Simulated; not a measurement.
# Er4Ni4, PBE: a self-consistent calculation at fixed positions

Program: an electronic-structure code (development build), plane waves with its own PAW datasets. The cell matches entry 1524409 of the Crystallography Open Database, at 1.043 times its volume per atom.

## Input

Lengths are in Å, energies in eV and positions fractional. Keys for the starting density, mixing and convergence are left out.

```yaml
crystal:
  lattice:
    - [7.08922818, 0.0, 0.0]
    - [0.0, 4.17848643, 0.0]
    - [0.0, 0.0, 5.48679892]
  atoms:
    - { symbol: Er, position: [0.181, 0.25, 0.128], spin: 3.0 }
    - { symbol: Er, position: [0.319, 0.75, 0.628], spin: 3.0 }
    - { symbol: Er, position: [0.681, 0.25, 0.372], spin: 3.0 }
    - { symbol: Er, position: [0.819, 0.75, 0.872], spin: 3.0 }
    - { symbol: Ni, position: [0.037, 0.25, 0.615], spin: 2.0 }
    - { symbol: Ni, position: [0.463, 0.75, 0.115], spin: 2.0 }
    - { symbol: Ni, position: [0.537, 0.25, 0.885], spin: 2.0 }
    - { symbol: Ni, position: [0.963, 0.75, 0.385], spin: 2.0 }
kpoints:
  mp_grid: { grid: [3, 4, 4], shift: [0.0, 0.0, 0.0] }
magnetization:
  spin_polarized: true
scf:
  occupations: { method: fermi_dirac }
hamiltonian:
  pseudopotentials: { kind: paw }
  xc: pbe
basis:
  ecutwfc: 420
```

## Result

- Free energy: -71710.9097 eV per cell, -8963.8637 eV per atom (its zero depends on the PAW datasets)
- Energy extrapolated to zero smearing: -71710.6230 eV per cell
- Valence electrons: 160
- k-points at the start of the run: 26 (the crystal's symmetry wasn't imposed)
- Spin: collinear
- Total spin moment of the cell: about 10.6 μB

Electrons near each atom are the smooth valence density's integral over a sphere (radii in Å: Er 1.40, Ni 1.38). The spheres may overlap, only waves up to 11 Å⁻¹ are summed, and the values aren't ionic charges. The spin moments are the program's own, from other spheres that don't overlap.

| Atom | Electrons | Spin moment, μB |
|---|---|---|
| Er 1 | 19.92 | 2.60 |
| Er 2 | 19.92 | 2.60 |
| Er 3 | 19.92 | 2.60 |
| Er 4 | 19.92 | 2.60 |
| Ni 5 | 17.62 | 0.03 |
| Ni 6 | 17.62 | 0.03 |
| Ni 7 | 17.62 | 0.03 |
| Ni 8 | 17.62 | 0.03 |

Long-wave Fourier components of the smooth valence density, as its integral over the cell times exp(-iG·r), in electrons:

| h k l | d, Å | Re | Im |
|---|---|---|---|
| 1 0 1 | 4.339 | -25.3 | 0.00 |
| 1 0 -1 | 4.339 | -25.3 | 0.00 |
| 2 0 0 | 3.545 | 11.1 | 0.00 |
| 0 1 1 | 3.324 | -6.53 | 0.00 |
| 0 1 -1 | 3.324 | 6.53 | 0.00 |
| 1 1 1 | 3.010 | -27.1 | 0.00 |
| 1 1 -1 | 3.010 | -27.1 | 0.00 |
| 1 -1 1 | 3.010 | 27.1 | 0.00 |
| 1 -1 -1 | 3.010 | 27.1 | 0.00 |
| 2 0 1 | 2.977 | -15.5 | 0.00 |
| 2 0 -1 | 2.977 | 15.5 | 0.00 |
| 0 0 2 | 2.743 | 4.29 | 0.00 |
| 2 1 0 | 2.703 | -64.2 | 0.00 |
| 2 -1 0 | 2.703 | 64.2 | 0.00 |

This state isn't known to be the ground state. An open f shell has many self-consistent states, and a run often ends in a higher one.
